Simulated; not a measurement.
# SmRu2Sn2, r2SCAN: a self-consistent calculation at fixed positions

Program: an electronic-structure code (development build), plane waves with its own PAW datasets. The cell is a known structure type with other elements put in, then strained and with its atoms displaced. It was generated, and needn't be a real material.

## Input

Lengths are in Å, energies in eV and positions fractional. Keys for the starting density, mixing and convergence are left out.

```yaml
crystal:
  lattice:
    - [0.00331, 4.478491, -0.000553]
    - [4.477957, 0.00331, -0.0032]
    - [2.24431, 2.241536, -5.15371]
  atoms:
    - { symbol: Sm, position: [0.027883, 0.061599, 0.996505] }
    - { symbol: Ru, position: [0.798364, 0.214837, 0.558094] }
    - { symbol: Ru, position: [0.21609, 0.765717, 0.498188] }
    - { symbol: Sn, position: [0.356593, 0.428711, 0.194634] }
    - { symbol: Sn, position: [0.531615, 0.566604, 0.763319] }
kpoints:
  mp_grid: { grid: [5, 5, 4], shift: [0.5, 0.5, 0.5] }
magnetization:
  spin_polarized: false
scf:
  occupations: { method: cold, width: 0.1187 }
hamiltonian:
  pseudopotentials: { kind: paw }
  xc: r2scan
basis:
  ecutwfc: 500
```

## Result

- Free energy: -32109.1366 eV per cell, -6421.8273 eV per atom (its zero depends on the PAW datasets)
- Energy extrapolated to zero smearing: -32109.1505 eV per cell
- Valence electrons: 76
- k-points at the start of the run: 50
- Spin: not polarised

Electrons near each atom are the smooth valence density's integral over a sphere (radii in Å: Sm 1.40, Ru 1.40, Sn 1.40). The spheres may overlap, only waves up to 11 Å⁻¹ are summed, and the values aren't ionic charges.

| Atom | Electrons |
|---|---|
| Sm 1 | 13.77 |
| Ru 2 | 15.24 |
| Ru 3 | 15.16 |
| Sn 4 | 12.79 |
| Sn 5 | 13.07 |

Long-wave Fourier components of the smooth valence density, as its integral over the cell times exp(-iG·r), in electrons:

| h k l | d, Å | Re | Im |
|---|---|---|---|
| 0 0 1 | 5.152 | -8.60 | 5.57 |
| 0 1 1 | 4.109 | -1.08 | -5.88 |
| 1 0 1 | 4.108 | -11.8 | -5.96 |
| 1 0 0 | 4.107 | 0.78 | -8.25 |
| 0 1 0 | 4.105 | -4.38 | -4.30 |
| 1 1 1 | 3.169 | 2.48 | 6.09 |
| 1 -1 0 | 3.164 | 6.46 | 9.55 |
| 0 1 2 | 2.727 | 13.0 | 1.10 |
| 1 0 2 | 2.726 | 24.1 | -0.34 |
| 1 0 -1 | 2.725 | 11.1 | -0.69 |
| 0 1 -1 | 2.723 | 4.49 | -4.90 |
| 1 1 2 | 2.701 | 19.4 | -10.3 |
| 1 1 0 | 2.698 | 31.5 | -0.96 |
| 1 -1 -1 | 2.697 | 26.0 | 2.93 |

This state isn't known to be the ground state.
